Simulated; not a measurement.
# K2In2Te4, HSE06: a self-consistent calculation at fixed positions

Program: an electronic-structure code (development build), plane waves with its own PAW datasets. The cell is a known structure type with other elements put in, at an estimated volume. It was generated, and needn't be a real material.

## Input

Lengths are in Å, energies in eV and positions fractional. Keys for the starting density, mixing and convergence are left out.

```yaml
crystal:
  lattice:
    - [-4.38263, 4.38263, 3.824937]
    - [4.38263, -4.38263, 3.824937]
    - [4.38263, 4.38263, -3.824937]
  atoms:
    - { symbol: K, position: [0.25, 0.25, 0.0] }
    - { symbol: K, position: [0.75, 0.75, 0.0] }
    - { symbol: In, position: [0.75, 0.25, 0.5] }
    - { symbol: In, position: [0.25, 0.75, 0.5] }
    - { symbol: Te, position: [0.68, 0.18, 0.86] }
    - { symbol: Te, position: [0.18, 0.32, 0.5] }
    - { symbol: Te, position: [0.32, 0.82, 0.14] }
    - { symbol: Te, position: [0.82, 0.68, 0.5] }
kpoints:
  mp_grid: { grid: [2, 2, 2], shift: [0, 0, 0] }
magnetization:
  spin_polarized: false
scf:
  occupations: { method: fermi_dirac }
hamiltonian:
  pseudopotentials: { kind: paw }
  xc: hse06
basis:
  ecutwfc: 420
```

## Result

The hybrid ran on the mesh above. Its free energy and density were then corrected to a 3×3×3 mesh, by adding the change that a PBE run showed between the two meshes.

- Free energy: -42224.4932 eV per cell, -5278.0617 eV per atom (its zero depends on the PAW datasets)
- Valence electrons: 108
- k-points at the start of the run: 4
- Spin: not polarised

Electrons near each atom are the smooth valence density's integral over a sphere (radii in Å: K 1.40, In 1.40, Te 1.40). The spheres may overlap, only waves up to 11 Å⁻¹ are summed, and the values aren't ionic charges.

| Atom | Electrons |
|---|---|
| K 1 | 7.81 |
| K 2 | 7.81 |
| In 3 | 11.28 |
| In 4 | 11.28 |
| Te 5 | 14.09 |
| Te 6 | 14.09 |
| Te 7 | 14.09 |
| Te 8 | 14.09 |

Long-wave Fourier components of the smooth valence density, as its integral over the cell times exp(-iG·r), in electrons:

| h k l | d, Å | Re | Im |
|---|---|---|---|
| 0 0 1 | 6.198 | -17.2 | 0.00 |
| 1 -1 0 | 6.198 | -17.2 | 0.00 |
| 1 -1 -1 | 4.383 | 1.32 | 0.00 |
| 1 -1 1 | 4.383 | 1.32 | 0.00 |
| 1 1 -1 | 3.825 | 15.5 | 0.00 |
| 0 1 1 | 3.489 | 29.6 | 0.00 |
| 1 -2 0 | 3.489 | -29.6 | 0.00 |
| 2 -1 -1 | 3.489 | -29.6 | 0.00 |
| 0 1 -2 | 3.489 | -29.6 | 0.00 |
| 1 0 1 | 3.489 | -29.6 | 0.00 |
| 1 0 -2 | 3.489 | 29.6 | 0.00 |
| 1 -2 1 | 3.489 | 29.6 | 0.00 |
| 2 -1 0 | 3.489 | 29.6 | 0.00 |
| 0 2 -1 | 3.255 | -2.03 | 0.00 |

This state isn't known to be the ground state.
